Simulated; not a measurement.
# Ce4Sn4Rh4, PBE: a self-consistent calculation at fixed positions

Program: an electronic-structure code (development build), plane waves with its own PAW datasets. The cell is a known structure type with other elements put in, at an estimated volume. It was generated, and needn't be a real material.

## Input

Lengths are in Å, energies in eV and positions fractional. Keys for the starting density, mixing and convergence are left out.

```yaml
crystal:
  lattice:
    - [7.664488, 0.0, 0.0]
    - [0.0, 4.382076, 0.0]
    - [0.0, 0.0, 7.491772]
  atoms:
    - { symbol: Ce, position: [0.9982, 0.25, 0.7278] }
    - { symbol: Ce, position: [0.5018, 0.75, 0.2278] }
    - { symbol: Ce, position: [0.4982, 0.25, 0.7722] }
    - { symbol: Ce, position: [0.0018, 0.75, 0.2722] }
    - { symbol: Sn, position: [0.2361, 0.25, 0.0875] }
    - { symbol: Sn, position: [0.2639, 0.75, 0.5875] }
    - { symbol: Sn, position: [0.7361, 0.25, 0.4125] }
    - { symbol: Sn, position: [0.7639, 0.75, 0.9125] }
    - { symbol: Rh, position: [0.2788, 0.25, 0.4242] }
    - { symbol: Rh, position: [0.2212, 0.75, 0.9242] }
    - { symbol: Rh, position: [0.7788, 0.25, 0.0758] }
    - { symbol: Rh, position: [0.7212, 0.75, 0.5758] }
kpoints:
  mp_grid: { grid: [3, 4, 3], shift: [0.0, 0.5, 0.0] }
magnetization:
  spin_polarized: false
scf:
  occupations: { method: gaussian, width: 0.1826 }
  lower_state_search: "off"
hamiltonian:
  pseudopotentials: { kind: paw }
  xc: pbe
basis:
  ecutwfc: 420
```

## Result

- Free energy: -76017.5927 eV per cell, -6334.7994 eV per atom (its zero depends on the PAW datasets)
- Energy extrapolated to zero smearing: -76017.4355 eV per cell
- Valence electrons: 172
- k-points at the start of the run: 8
- Spin: not polarised

Electrons near each atom are the smooth valence density's integral over a sphere (radii in Å: Ce 1.40, Sn 1.40, Rh 1.40). The spheres may overlap, only waves up to 11 Å⁻¹ are summed, and the values aren't ionic charges.

| Atom | Electrons |
|---|---|
| Ce 1 | 9.40 |
| Ce 2 | 9.40 |
| Ce 3 | 9.40 |
| Ce 4 | 9.40 |
| Sn 5 | 12.72 |
| Sn 6 | 12.72 |
| Sn 7 | 12.72 |
| Sn 8 | 12.72 |
| Rh 9 | 16.50 |
| Rh 10 | 16.50 |
| Rh 11 | 16.50 |
| Rh 12 | 16.50 |

Long-wave Fourier components of the smooth valence density, as its integral over the cell times exp(-iG·r), in electrons:

| h k l | d, Å | Re | Im |
|---|---|---|---|
| 1 0 1 | 5.357 | 7.98 | 0.00 |
| 1 0 -1 | 5.357 | 7.98 | 0.00 |
| 2 0 0 | 3.832 | -60.6 | 0.00 |
| 0 1 1 | 3.783 | -18.4 | 0.00 |
| 0 1 -1 | 3.783 | 18.4 | 0.00 |
| 0 0 2 | 3.746 | 22.6 | 0.00 |
| 2 0 1 | 3.412 | 3.87 | 0.00 |
| 2 0 -1 | 3.412 | -3.87 | 0.00 |
| 1 1 1 | 3.392 | 10.6 | 0.00 |
| 1 1 -1 | 3.392 | 10.6 | 0.00 |
| 1 -1 1 | 3.392 | -10.6 | 0.00 |
| 1 -1 -1 | 3.392 | -10.6 | 0.00 |
| 1 0 2 | 3.365 | 5.87 | 0.00 |
| 1 0 -2 | 3.365 | -5.87 | 0.00 |

This state isn't known to be the ground state.
